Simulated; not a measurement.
# Os2Hf2, r2SCAN: a self-consistent calculation at fixed positions

Program: an electronic-structure code (development build), plane waves with its own PAW datasets. The cell is strained, with displaced atoms. It was generated, and needn't be a real material.

## Input

Lengths are in Å, energies in eV and positions fractional. Keys for the starting density, mixing and convergence are left out.

```yaml
crystal:
  lattice:
    - [3.197692, -0.00386, -3.126379]
    - [0.018974, 3.242067, 0.022834]
    - [3.334446, 0.041808, 3.263133]
  atoms:
    - { symbol: Os, position: [0.008676, 0.506231, 0.496956] }
    - { symbol: Os, position: [0.49915, 0.506271, 0.004233] }
    - { symbol: Hf, position: [0.000467, 0.996314, 0.016203] }
    - { symbol: Hf, position: [0.521236, 0.026261, 0.506958] }
kpoints:
  mp_grid: { grid: [4, 6, 4], shift: [0.5, 0.5, 0.5] }
magnetization:
  spin_polarized: false
scf:
  occupations: { method: fermi_dirac }
  lower_state_search: "off"
hamiltonian:
  pseudopotentials: { kind: paw }
  xc: r2scan
basis:
  ecutwfc: 500
```

## Result

- Free energy: -54264.2669 eV per cell, -13566.0667 eV per atom (its zero depends on the PAW datasets)
- Energy extrapolated to zero smearing: -54264.2497 eV per cell
- Valence electrons: 84
- k-points at the start of the run: 48
- Spin: not polarised

Electrons near each atom are the smooth valence density's integral over a sphere (radii in Å: Os 1.40, Hf 1.40). The spheres may overlap, only waves up to 11 Å⁻¹ are summed, and the values aren't ionic charges.

| Atom | Electrons |
|---|---|
| Os 1 | 15.01 |
| Os 2 | 15.00 |
| Hf 3 | 24.24 |
| Hf 4 | 24.24 |

Long-wave Fourier components of the smooth valence density, as its integral over the cell times exp(-iG·r), in electrons:

| h k l | d, Å | Re | Im |
|---|---|---|---|
| 0 0 1 | 4.664 | -0.09 | -1.83 |
| 1 0 0 | 4.471 | 0.17 | 2.04 |
| 1 0 1 | 3.264 | 16.5 | -4.62 |
| 0 1 0 | 3.242 | 16.6 | -1.81 |
| 1 0 -1 | 3.192 | 16.7 | 0.57 |
| 0 1 1 | 2.685 | 0.32 | 2.45 |
| 0 1 -1 | 2.639 | -0.02 | 3.55 |
| 1 -1 0 | 2.627 | -0.01 | -0.46 |
| 1 1 0 | 2.622 | 0.72 | 5.43 |
| 0 0 2 | 2.332 | 41.3 | -4.22 |
| 1 1 1 | 2.313 | 40.4 | -6.76 |
| 1 -1 -1 | 2.291 | 40.7 | 2.35 |
| 1 -1 1 | 2.287 | 40.6 | -1.81 |
| 1 1 -1 | 2.259 | 39.5 | -2.55 |

This state isn't known to be the ground state.
